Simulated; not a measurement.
# Be3Tb, a composed functional: a self-consistent calculation at fixed positions

Program: an electronic-structure code (development build), plane waves with its own PAW datasets. The cell is a known structure type with other elements put in, at an estimated volume. It was generated, and needn't be a real material.

## Input

Lengths are in Å, energies in eV and positions fractional. Keys for the starting density, mixing and convergence are left out.

```yaml
crystal:
  lattice:
    - [3.584849, 0.0, 0.0]
    - [0.0, 3.584849, 0.0]
    - [0.0, 0.0, 3.584849]
  atoms:
    - { symbol: Be, position: [0.0, 0.5, 0.5] }
    - { symbol: Be, position: [0.5, 0.0, 0.5] }
    - { symbol: Be, position: [0.5, 0.5, 0.0] }
    - { symbol: Tb, position: [0.0, 0.0, 0.0] }
kpoints:
  mp_grid: { grid: [3, 3, 3], shift: [0, 0, 0] }
magnetization:
  spin_polarized: false
scf:
  occupations: { method: methfessel_paxton, width: 0.0322 }
hamiltonian:
  pseudopotentials: { kind: paw }
  xc:
    exchange: pbe
    correlation: pbe
    exx: [{ coeff: 0.378, omega: 0.6 }, { coeff: 0.103 }]
basis:
  ecutwfc: 420
```

## Result

The hybrid ran on the mesh above. Its free energy and density were then corrected to a 5×5×5 mesh, by adding the change that a PBE run showed between the two meshes.

- Free energy: -10213.3799 eV per cell, -2553.3450 eV per atom (its zero depends on the PAW datasets)
- Valence electrons: 25
- Spin: not polarised

Electrons near each atom are the smooth valence density's integral over a sphere (radii in Å: Be 1.31, Tb 1.40). The spheres may overlap, only waves up to 11 Å⁻¹ are summed, and the values aren't ionic charges.

| Atom | Electrons |
|---|---|
| Be 1 | 2.11 |
| Be 2 | 2.11 |
| Be 3 | 2.11 |
| Tb 4 | 17.39 |

Long-wave Fourier components of the smooth valence density, as its integral over the cell times exp(-iG·r), in electrons:

| h k l | d, Å | Re | Im |
|---|---|---|---|
| 0 0 1 | 3.585 | 12.3 | 0.00 |
| 0 1 0 | 3.585 | 12.3 | 0.00 |
| 1 0 0 | 3.585 | 12.3 | 0.00 |
| 0 1 1 | 2.535 | 9.59 | 0.00 |
| 0 1 -1 | 2.535 | 9.57 | 0.00 |
| 1 0 1 | 2.535 | 9.57 | 0.00 |
| 1 0 -1 | 2.535 | 9.59 | 0.00 |
| 1 1 0 | 2.535 | 9.59 | 0.00 |
| 1 -1 0 | 2.535 | 9.57 | 0.00 |
| 1 1 1 | 2.070 | 8.00 | 0.00 |
| 1 1 -1 | 2.070 | 8.00 | 0.00 |
| 1 -1 1 | 2.070 | 8.02 | 0.00 |
| 1 -1 -1 | 2.070 | 8.00 | 0.00 |
| 0 0 2 | 1.792 | 6.28 | 0.00 |

A later search on this cell and these settings reached a lower state, so the state above isn't the ground state.
